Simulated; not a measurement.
# CaMg2Bi2, a composed functional: a self-consistent calculation at fixed positions

Program: an electronic-structure code (development build), plane waves with its own PAW datasets. The cell is a known structure type with other elements put in, at an estimated volume. It was generated, and needn't be a real material.

## Input

Lengths are in Å, energies in eV and positions fractional. Keys for the starting density, mixing and convergence are left out.

```yaml
crystal:
  lattice:
    - [4.72087, 0.0, 0.0]
    - [-2.360435, 4.088395, 0.0]
    - [0.0, 0.0, 7.679011]
  atoms:
    - { symbol: Ca, position: [0.0, 0.0, 0.0] }
    - { symbol: Mg, position: [0.3333, 0.6667, 0.6315] }
    - { symbol: Mg, position: [0.6667, 0.3333, 0.3685] }
    - { symbol: Bi, position: [0.3333, 0.6667, 0.246] }
    - { symbol: Bi, position: [0.6667, 0.3333, 0.754] }
kpoints:
  mp_grid: { grid: [5, 5, 3], shift: [0.0, 0.0, 0.0] }
magnetization:
  spin_polarized: false
scf:
  occupations: { method: fermi_dirac }
  lower_state_search: "off"
hamiltonian:
  pseudopotentials: { kind: paw }
  xc:
    exchange: { pbe: { weight: 1.0, kappa: 1.094, mu: 0.1031 } }
    correlation: pbesol
basis:
  ecutwfc: 420
```

## Result

- Free energy: -30022.2121 eV per cell, -6004.4424 eV per atom (its zero depends on the PAW datasets)
- Energy extrapolated to zero smearing: -30022.2103 eV per cell
- Valence electrons: 60
- k-points at the start of the run: 24
- Spin: not polarised

Electrons near each atom are the smooth valence density's integral over a sphere (radii in Å: Ca 1.40, Mg 1.40, Bi 1.40). The spheres may overlap, only waves up to 11 Å⁻¹ are summed, and the values aren't ionic charges.

| Atom | Electrons |
|---|---|
| Ca 1 | 8.37 |
| Mg 2 | 8.89 |
| Mg 3 | 8.89 |
| Bi 4 | 13.06 |
| Bi 5 | 13.06 |

Long-wave Fourier components of the smooth valence density, as its integral over the cell times exp(-iG·r), in electrons:

| h k l | d, Å | Re | Im |
|---|---|---|---|
| 0 0 1 | 7.679 | -3.03 | 0.00 |
| 0 1 0 | 4.088 | -11.5 | 0.00 |
| 1 0 0 | 4.088 | -11.5 | 0.00 |
| 1 -1 0 | 4.088 | -11.5 | 0.00 |
| 0 0 2 | 3.840 | -14.6 | 0.00 |
| 0 1 1 | 3.609 | 18.0 | 0.00 |
| 0 1 -1 | 3.609 | 4.51 | 0.00 |
| 1 0 1 | 3.609 | 4.51 | 0.00 |
| 1 0 -1 | 3.609 | 18.0 | 0.00 |
| 1 -1 1 | 3.609 | 18.0 | 0.00 |
| 1 -1 -1 | 3.609 | 4.52 | 0.00 |
| 0 1 2 | 2.799 | 25.5 | 0.00 |
| 0 1 -2 | 2.799 | 0.65 | 0.00 |
| 1 0 2 | 2.799 | 0.65 | 0.00 |

This state isn't known to be the ground state.
